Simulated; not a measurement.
# Ag4As2K2O8, a composed functional: a self-consistent calculation at fixed positions

Program: an electronic-structure code (development build), plane waves with its own PAW datasets. The cell is a slab in vacuum. It was generated, and needn't be a real material.

## Input

Lengths are in Å, energies in eV and positions fractional. Keys for the starting density, mixing and convergence are left out.

```yaml
crystal:
  lattice:
    - [5.739139, 0.0, 0.0]
    - [-0.680329, 5.265118, 0.0]
    - [0.0, 0.0, 24.24022415]
  atoms:
    - { symbol: Ag, position: [0.911152, 0.446929, 0.43750067] }
    - { symbol: Ag, position: [0.438987, 0.006539, 0.61500327] }
    - { symbol: Ag, position: [0.432684, 0.936748, 0.43739914] }
    - { symbol: Ag, position: [0.915653, 0.497746, 0.61490424] }
    - { symbol: As, position: [0.920276, 0.919638, 0.35334739] }
    - { symbol: As, position: [0.43649, 0.501574, 0.52779158] }
    - { symbol: K, position: [0.41583, 0.431666, 0.35513084] }
    - { symbol: K, position: [0.919709, 0.977813, 0.52768755] }
    - { symbol: O, position: [0.962594, 0.633525, 0.35065682] }
    - { symbol: O, position: [0.472965, 0.175794, 0.52709085] }
    - { symbol: O, position: [0.057139, 0.086198, 0.40802426] }
    - { symbol: O, position: [0.541787, 0.609916, 0.59147724] }
    - { symbol: O, position: [0.61248, 0.94003, 0.35379013] }
    - { symbol: O, position: [0.136383, 0.509921, 0.531966] }
    - { symbol: O, position: [0.549202, 0.598062, 0.46760541] }
    - { symbol: O, position: [0.087351, 0.149342, 0.64934318] }
kpoints:
  mp_grid: { grid: [3, 4, 1], shift: [0.5, 0.0, 0.0] }
magnetization:
  spin_polarized: false
scf:
  occupations: { method: fermi_dirac }
  lower_state_search: "off"
hamiltonian:
  pseudopotentials: { kind: paw }
  xc:
    exchange: { pbe: { weight: 1.0, kappa: 0.508, mu: 0.2518 } }
    correlation: { pbe: { weight: 1.0, beta: 0.0526 } }
efield:
  axis: 3
  dipole_correction: true
  amplitude: 0.041
basis:
  ecutwfc: 420
```

## Result

- Free energy: -47799.8928 eV per cell, -2987.4933 eV per atom (its zero depends on the PAW datasets)
- Energy extrapolated to zero smearing: -47799.7273 eV per cell
- Valence electrons: 172
- k-points at the start of the run: 7
- Spin: not polarised

Electrons near each atom are the smooth valence density's integral over a sphere (radii in Å: Ag 1.40, As 1.40, K 1.40, O 0.95). The spheres may overlap, only waves up to 11 Å⁻¹ are summed, and the values aren't ionic charges.

| Atom | Electrons |
|---|---|
| Ag 1 | 17.87 |
| Ag 2 | 17.80 |
| Ag 3 | 17.97 |
| Ag 4 | 17.79 |
| As 5 | 16.13 |
| As 6 | 16.45 |
| K 7 | 7.82 |
| K 8 | 7.83 |
| O 9 | 5.84 |
| O 10 | 5.65 |
| O 11 | 5.67 |
| O 12 | 5.66 |
| O 13 | 5.62 |
| O 14 | 5.67 |
| O 15 | 5.79 |
| O 16 | 5.29 |

Long-wave Fourier components of the smooth valence density, as its integral over the cell times exp(-iG·r), in electrons:

| h k l | d, Å | Re | Im |
|---|---|---|---|
| 0 0 1 | 24.240 | -139 | -7.98 |
| 0 0 2 | 12.120 | 62.4 | 7.71 |
| 0 0 3 | 8.080 | 11.4 | -0.28 |
| 0 0 4 | 6.060 | -44.4 | -4.72 |
| 1 0 0 | 5.692 | -3.81 | 3.22 |
| 1 0 1 | 5.541 | 15.3 | -8.19 |
| 1 0 -1 | 5.541 | 0.33 | 6.45 |
| 0 1 0 | 5.265 | -3.53 | 5.18 |
| 1 0 2 | 5.152 | -25.2 | 6.94 |
| 1 0 -2 | 5.152 | -6.87 | -15.7 |
| 0 1 1 | 5.145 | 17.0 | -11.0 |
| 0 1 -1 | 5.145 | -2.75 | 4.46 |
| 0 0 5 | 4.848 | 32.8 | -0.50 |
| 0 1 2 | 4.829 | -25.8 | 11.1 |

This state isn't known to be the ground state.
